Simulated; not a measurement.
# NaDyTe2, PBE with spin-orbit coupling: a self-consistent calculation at fixed positions

Program: an electronic-structure code (development build), plane waves with its own PAW datasets. The cell is a known structure type with other elements put in, then strained and with its atoms displaced. It was generated, and needn't be a real material.

## Input

Lengths are in Å, energies in eV and positions fractional. Keys for the starting density, mixing and convergence are left out.

```yaml
crystal:
  lattice:
    - [2.196118, 3.730045, -0.105457]
    - [-2.056682, 3.649541, -0.025947]
    - [-0.192338, -2.599033, 7.761711]
  atoms:
    - { symbol: Na, position: [0.448174, 0.534918, 0.529421] }
    - { symbol: Dy, position: [0.065055, 0.98932, 0.02165], spin: 5, spin_axis: [-0.02349, -0.31744, 0.94799] }
    - { symbol: Te, position: [0.222927, 0.304522, 0.807687] }
    - { symbol: Te, position: [0.799777, 0.711789, 0.235488] }
kpoints:
  mp_grid: { grid: [5, 5, 3], shift: [0.5, 0.5, 0.5] }
magnetization:
  noncollinear: true
  spin_orbit: true
scf:
  occupations: { method: methfessel_paxton, width: 0.0231 }
hamiltonian:
  pseudopotentials: { kind: paw_fr }
  xc: pbe
basis:
  ecutwfc: 420
```

## Result

- Free energy: -26073.7314 eV per cell, -6518.4328 eV per atom (its zero depends on the PAW datasets)
- Energy extrapolated to zero smearing: -26073.7314 eV per cell
- Valence electrons: 61
- k-points at the start of the run: 75
- Spin: spinor wavefunctions
- Total spin moment of the cell: about (-0.1, -1.7, 4.5) μB

Electrons near each atom are the smooth valence density's integral over a sphere (radii in Å: Na 1.40, Dy 1.40, Te 1.40). The spheres may overlap, only waves up to 11 Å⁻¹ are summed, and the values aren't ionic charges. The spin moments are the program's own, under a smooth weight round each atom that overlaps its neighbours', so an atom can show some of a neighbour's spin and they needn't add up to the total.

| Atom | Electrons | Spin moment (x, y, z), μB |
|---|---|---|
| Na 1 | 8.20 | 0.00, 0.00, 0.00 |
| Dy 2 | 17.89 | -0.08, -1.54, 4.21 |
| Te 3 | 14.31 | 0.00, -0.01, 0.02 |
| Te 4 | 14.28 | 0.00, -0.01, 0.03 |

Long-wave Fourier components of the smooth valence density, as its integral over the cell times exp(-iG·r), in electrons:

| h k l | d, Å | Re | Im |
|---|---|---|---|
| 0 0 1 | 7.710 | 16.4 | -1.83 |
| 0 0 2 | 3.855 | 1.03 | -1.04 |
| 1 0 0 | 3.664 | 11.6 | -8.35 |
| 1 1 -1 | 3.660 | 3.19 | -5.02 |
| 1 0 -1 | 3.612 | 0.29 | -1.60 |
| 0 1 0 | 3.588 | 0.84 | 2.82 |
| 1 1 0 | 3.477 | -1.11 | -1.29 |
| 0 1 -1 | 3.444 | -0.57 | 0.76 |
| 1 1 -2 | 3.159 | 36.9 | 4.89 |
| 0 1 1 | 3.090 | 35.4 | -6.64 |
| 1 0 1 | 3.072 | 36.4 | -9.62 |
| 1 0 -2 | 2.982 | -4.48 | -8.38 |
| 1 1 1 | 2.835 | -0.51 | -3.81 |
| 0 1 -2 | 2.833 | 2.12 | 2.42 |

This state isn't known to be the ground state. An open f shell has many self-consistent states, and a run often ends in a higher one.
